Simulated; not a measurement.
# NBa2H, PBE: a self-consistent calculation at fixed positions

Program: an electronic-structure code (development build), plane waves with its own PAW datasets. The cell is strained, with displaced atoms. It was generated, and needn't be a real material.

## Input

Lengths are in Å, energies in eV and positions fractional. Keys for the starting density, mixing and convergence are left out.

```yaml
crystal:
  lattice:
    - [3.961668, 0.082899, 0.083046]
    - [-1.909042, 3.452985, -0.132414]
    - [0.093044, -2.507693, 6.877062]
  atoms:
    - { symbol: "N", position: [0.590183, 0.031396, 0.494234] }
    - { symbol: Ba, position: [0.190786, 0.466683, 0.716273] }
    - { symbol: Ba, position: [0.783818, 0.526128, 0.268876] }
    - { symbol: H, position: [0.030648, 0.02653, 0.992515] }
kpoints:
  mp_grid: { grid: [5, 6, 3], shift: [0.0, 0.5, 0.0] }
magnetization:
  spin_polarized: false
scf:
  occupations: { method: gaussian, width: 0.0147 }
  lower_state_search: "off"
hamiltonian:
  pseudopotentials: { kind: paw }
  xc: pbe
basis:
  ecutwfc: 420
```

## Result

- Free energy: -12300.7964 eV per cell, -3075.1991 eV per atom (its zero depends on the PAW datasets)
- Energy extrapolated to zero smearing: -12300.7964 eV per cell
- Valence electrons: 26
- k-points at the start of the run: 45
- Spin: not polarised

Electrons near each atom are the smooth valence density's integral over a sphere (radii in Å: N 1.02, Ba 1.40, H 0.66). The spheres may overlap, only waves up to 11 Å⁻¹ are summed, and the values aren't ionic charges.

| Atom | Electrons |
|---|---|
| N 1 | 4.69 |
| Ba 2 | 7.48 |
| Ba 3 | 7.44 |
| H 4 | 0.62 |

Long-wave Fourier components of the smooth valence density, as its integral over the cell times exp(-iG·r), in electrons:

| h k l | d, Å | Re | Im |
|---|---|---|---|
| 0 0 1 | 6.805 | -6.50 | -0.24 |
| 0 1 -1 | 3.470 | -3.18 | 0.77 |
| 1 0 0 | 3.463 | -0.02 | 2.20 |
| 0 0 2 | 3.402 | -3.21 | -0.37 |
| 1 0 -1 | 3.305 | -4.04 | -2.66 |
| 1 -1 0 | 3.301 | -3.60 | 1.38 |
| 1 -1 1 | 3.270 | -3.20 | -2.02 |
| 0 1 0 | 3.248 | -3.22 | -1.06 |
| 0 1 -2 | 2.954 | 10.9 | -1.66 |
| 1 0 1 | 2.906 | 9.65 | -1.21 |
| 1 -1 -1 | 2.740 | 9.52 | -1.32 |
| 1 -1 2 | 2.688 | -0.02 | 1.29 |
| 1 0 -2 | 2.645 | -1.65 | 1.62 |
| 0 1 1 | 2.585 | -0.61 | 0.50 |

This state isn't known to be the ground state.
